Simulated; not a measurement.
# I2Am2O2, PBE: a self-consistent calculation at fixed positions

Program: an electronic-structure code (development build), plane waves with its own PAW datasets. The cell matches entry 4031506 of the Crystallography Open Database, at 1.028 times its volume per atom.

## Input

Lengths are in Å, energies in eV and positions fractional. Keys for the starting density, mixing and convergence are left out.

```yaml
crystal:
  lattice:
    - [4.047912, 0.0, 0.0]
    - [0.0, 4.047912, 0.0]
    - [0.0, 0.0, 9.288702]
  atoms:
    - { symbol: I, position: [0.25, 0.25, 0.649] }
    - { symbol: I, position: [0.75, 0.75, 0.351] }
    - { symbol: Am, position: [0.25, 0.25, 0.206] }
    - { symbol: Am, position: [0.75, 0.75, 0.794] }
    - { symbol: O, position: [0.75, 0.25, 0.0] }
    - { symbol: O, position: [0.25, 0.75, 0.0] }
kpoints:
  mp_grid: { grid: [5, 5, 2], shift: [0.5, 0.5, 0.5] }
magnetization:
  spin_polarized: false
scf:
  occupations: { method: fermi_dirac }
  lower_state_search: "off"
hamiltonian:
  pseudopotentials: { kind: paw }
  xc: pbe
basis:
  ecutwfc: 420
```

## Result

- Free energy: -47385.8710 eV per cell, -7897.6452 eV per atom (its zero depends on the PAW datasets)
- Energy extrapolated to zero smearing: -47385.1751 eV per cell
- Valence electrons: 80
- k-points at the start of the run: 6
- Spin: not polarised

Electrons near each atom are the smooth valence density's integral over a sphere (radii in Å: I 1.40, Am 1.40, O 0.95). The spheres may overlap, only waves up to 11 Å⁻¹ are summed, and the values aren't ionic charges.

| Atom | Electrons |
|---|---|
| I 1 | 15.18 |
| I 2 | 15.18 |
| Am 3 | 14.19 |
| Am 4 | 14.19 |
| O 5 | 5.39 |
| O 6 | 5.39 |

Long-wave Fourier components of the smooth valence density, as the integral over the cell of the density times exp(-iG·r), in electrons:

| h k l | d, Å | Re | Im |
|---|---|---|---|
| 0 0 1 | 9.289 | 1.46 | 0.00 |
| 0 0 2 | 4.644 | -17.9 | 0.00 |
| 0 1 1 | 3.711 | -1.09 | 0.00 |
| 0 1 -1 | 3.711 | 1.09 | 0.00 |
| 1 0 1 | 3.711 | -1.09 | 0.00 |
| 1 0 -1 | 3.711 | 1.09 | 0.00 |
| 0 0 3 | 3.096 | 15.9 | 0.00 |
| 0 1 2 | 3.051 | -28.7 | 0.00 |
| 0 1 -2 | 3.051 | 28.7 | 0.00 |
| 1 0 2 | 3.051 | -28.7 | 0.00 |
| 1 0 -2 | 3.051 | 28.7 | 0.00 |
| 1 1 0 | 2.862 | -27.0 | 0.00 |
| 1 -1 0 | 2.862 | 27.0 | 0.00 |
| 1 1 1 | 2.735 | 15.1 | 0.00 |

This state isn't known to be the ground state.
